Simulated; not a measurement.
# F2AlHTm3Ag, PBE: a self-consistent calculation at fixed positions

Program: an electronic-structure code (development build), plane waves with its own PAW datasets. The cell is a stack of two films. It was generated, and needn't be a real material.

## Input

Lengths are in Å, energies in eV and positions fractional. Keys for the starting density, mixing and convergence are left out.

```yaml
crystal:
  lattice:
    - [4.142794, 0.061151, -0.004285]
    - [-0.90253, 4.057169, -0.031185]
    - [-0.00909, -0.070382, 8.858651]
  atoms:
    - { symbol: F, position: [0.834978, 0.429553, 0.247739] }
    - { symbol: F, position: [0.531346, 0.79381, 0.091117] }
    - { symbol: Al, position: [0.226664, 0.135321, 0.172382] }
    - { symbol: H, position: [0.857039, 0.462183, 0.040671] }
    - { symbol: Tm, position: [0.498348, 0.845417, 0.487488] }
    - { symbol: Tm, position: [0.535579, 0.344671, 0.806749] }
    - { symbol: Ag, position: [0.013442, 0.358462, 0.477363] }
    - { symbol: Tm, position: [0.990297, 0.889854, 0.832302] }
kpoints:
  mp_grid: { grid: [5, 5, 2], shift: [0.5, 0.0, 0.0] }
magnetization:
  spin_polarized: false
scf:
  occupations: { method: fermi_dirac }
  lower_state_search: "off"
hamiltonian:
  pseudopotentials: { kind: paw }
  xc: pbe
basis:
  ecutwfc: 420
```

## Result

- Free energy: -48492.0805 eV per cell, -6061.5101 eV per atom (its zero depends on the PAW datasets)
- Energy extrapolated to zero smearing: -48491.5881 eV per cell
- Valence electrons: 106
- k-points at the start of the run: 26
- Spin: not polarised

Electrons near each atom are the smooth valence density's integral over a sphere (radii in Å: F 0.96, Al 1.40, H 0.66, Tm 1.40, Ag 1.40). The spheres may overlap, only waves up to 11 Å⁻¹ are summed, and the values aren't ionic charges.

| Atom | Electrons |
|---|---|
| F 1 | 6.65 |
| F 2 | 6.61 |
| Al 3 | 1.62 |
| H 4 | 0.54 |
| Tm 5 | 20.94 |
| Tm 6 | 21.12 |
| Ag 7 | 18.22 |
| Tm 8 | 21.11 |

Long-wave Fourier components of the smooth valence density, as its integral over the cell times exp(-iG·r), in electrons:

| h k l | d, Å | Re | Im |
|---|---|---|---|
| 0 0 1 | 8.858 | -13.2 | 22.1 |
| 0 0 2 | 4.429 | 5.91 | 28.2 |
| 0 1 0 | 4.070 | 0.70 | 2.14 |
| 1 0 0 | 4.057 | -5.01 | 9.70 |
| 0 1 -1 | 3.720 | -0.20 | -5.78 |
| 1 0 -1 | 3.696 | 1.29 | 6.14 |
| 1 0 1 | 3.681 | 1.99 | 3.02 |
| 0 1 1 | 3.676 | 6.44 | 8.58 |
| 1 -1 0 | 3.218 | -2.86 | 1.12 |
| 1 -1 1 | 3.033 | 47.6 | -6.35 |
| 0 1 -2 | 3.021 | 1.30 | 9.97 |
| 1 -1 -1 | 3.017 | -0.38 | -51.7 |
| 1 0 -2 | 3.000 | -2.82 | -17.0 |
| 1 0 2 | 2.984 | -6.20 | 1.14 |

This state isn't known to be the ground state.
